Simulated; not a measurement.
# Sr8F16P, PBE: a self-consistent calculation at fixed positions

Program: an electronic-structure code (development build), plane waves with its own PAW datasets. The cell is a crystal's, with a point defect. It was generated, and needn't be a real material.

## Input

Lengths are in Å, energies in eV and positions fractional. Keys for the starting density, mixing and convergence are left out.

```yaml
crystal:
  lattice:
    - [-2.624567, 6.018139, 3.120464]
    - [5.548955, 0.220562, 6.099627]
    - [2.826708, 5.999719, -2.881482]
  atoms:
    - { symbol: Sr, position: [0.997809, 0.016, 0.999484] }
    - { symbol: Sr, position: [0.991475, 0.499037, 0.002144] }
    - { symbol: Sr, position: [0.501106, 0.506404, 0.510187] }
    - { symbol: Sr, position: [0.492858, 0.747363, 0.010874] }
    - { symbol: Sr, position: [0.501501, 0.987222, 0.504287] }
    - { symbol: Sr, position: [0.521406, 0.244908, 0.998916] }
    - { symbol: Sr, position: [0.009148, 0.262091, 0.49398] }
    - { symbol: Sr, position: [0.991493, 0.751913, 0.498373] }
    - { symbol: F, position: [0.128947, 0.252447, 0.126971] }
    - { symbol: F, position: [0.135821, 0.74073, 0.123707] }
    - { symbol: F, position: [0.633831, 0.762443, 0.629906] }
    - { symbol: F, position: [0.63792, 0.003547, 0.121818] }
    - { symbol: F, position: [0.638893, 0.240271, 0.636377] }
    - { symbol: F, position: [0.639204, 0.49936, 0.119645] }
    - { symbol: F, position: [0.129327, 0.506012, 0.623339] }
    - { symbol: F, position: [0.128287, 0.007527, 0.634064] }
    - { symbol: F, position: [0.378681, 0.753281, 0.375569] }
    - { symbol: F, position: [0.375111, 0.244626, 0.375112] }
    - { symbol: F, position: [0.866936, 0.998381, 0.37806] }
    - { symbol: F, position: [0.875659, 0.259838, 0.872874] }
    - { symbol: F, position: [0.884369, 0.493781, 0.365746] }
    - { symbol: F, position: [0.866583, 0.752059, 0.873578] }
    - { symbol: F, position: [0.367607, 0.497622, 0.871511] }
    - { symbol: F, position: [0.393416, 0.996664, 0.858071] }
    - { symbol: P, position: [0.31953, 0.784356, 0.753253] }
kpoints:
  mp_grid: { grid: [3, 3, 3], shift: [0.0, 0.5, 0.0] }
magnetization:
  spin_polarized: false
scf:
  occupations: { method: cold, width: 0.0472 }
  lower_state_search: "off"
hamiltonian:
  pseudopotentials: { kind: paw }
  xc: pbe
basis:
  ecutwfc: 420
```

## Result

- Free energy: -42083.3425 eV per cell, -1683.3337 eV per atom (its zero depends on the PAW datasets)
- Energy extrapolated to zero smearing: -42083.3383 eV per cell
- Valence electrons: 197
- k-points at the start of the run: 14
- Spin: not polarised

Electrons near each atom are the smooth valence density's integral over a sphere (radii in Å: Sr 1.40, F 0.96, P 1.39). The spheres may overlap, only waves up to 11 Å⁻¹ are summed, and the values aren't ionic charges.

| Atom | Electrons |
|---|---|
| Sr 1 | 8.09 |
| Sr 2 | 8.07 |
| Sr 3 | 8.09 |
| Sr 4 | 8.17 |
| Sr 5 | 8.22 |
| Sr 6 | 8.06 |
| Sr 7 | 8.06 |
| Sr 8 | 8.05 |
| F 9 | 6.72 |
| F 10 | 6.72 |
| F 11 | 6.74 |
| F 12 | 6.73 |
| F 13 | 6.71 |
| F 14 | 6.73 |
| F 15 | 6.72 |
| F 16 | 6.72 |
| F 17 | 6.73 |
| F 18 | 6.71 |
| F 19 | 6.72 |
| F 20 | 6.74 |
| F 21 | 6.73 |
| F 22 | 6.71 |
| F 23 | 6.72 |
| F 24 | 6.72 |
| P 25 | 4.59 |

Long-wave Fourier components of the smooth valence density, as its integral over the cell times exp(-iG·r), in electrons:

| h k l | d, Å | Re | Im |
|---|---|---|---|
| 0 1 0 | 8.200 | 0.94 | 4.02 |
| 1 0 0 | 6.700 | -1.41 | -0.99 |
| 0 0 1 | 6.696 | 0.49 | 5.26 |
| 1 0 1 | 6.003 | 3.10 | -1.05 |
| 1 1 0 | 5.487 | 0.61 | -3.08 |
| 0 1 -1 | 5.317 | 1.85 | -3.63 |
| 0 1 1 | 5.065 | -4.80 | 0.58 |
| 1 1 1 | 4.969 | 4.01 | 2.70 |
| 1 -1 0 | 4.934 | -7.31 | 4.98 |
| 1 -1 1 | 4.727 | -1.75 | -3.64 |
| 0 2 0 | 4.100 | -2.77 | 1.26 |
| 1 0 -1 | 4.036 | -2.23 | 4.77 |
| 1 1 -1 | 3.765 | 1.76 | -2.78 |
| 1 2 0 | 3.679 | 0.55 | 2.14 |

This state isn't known to be the ground state.
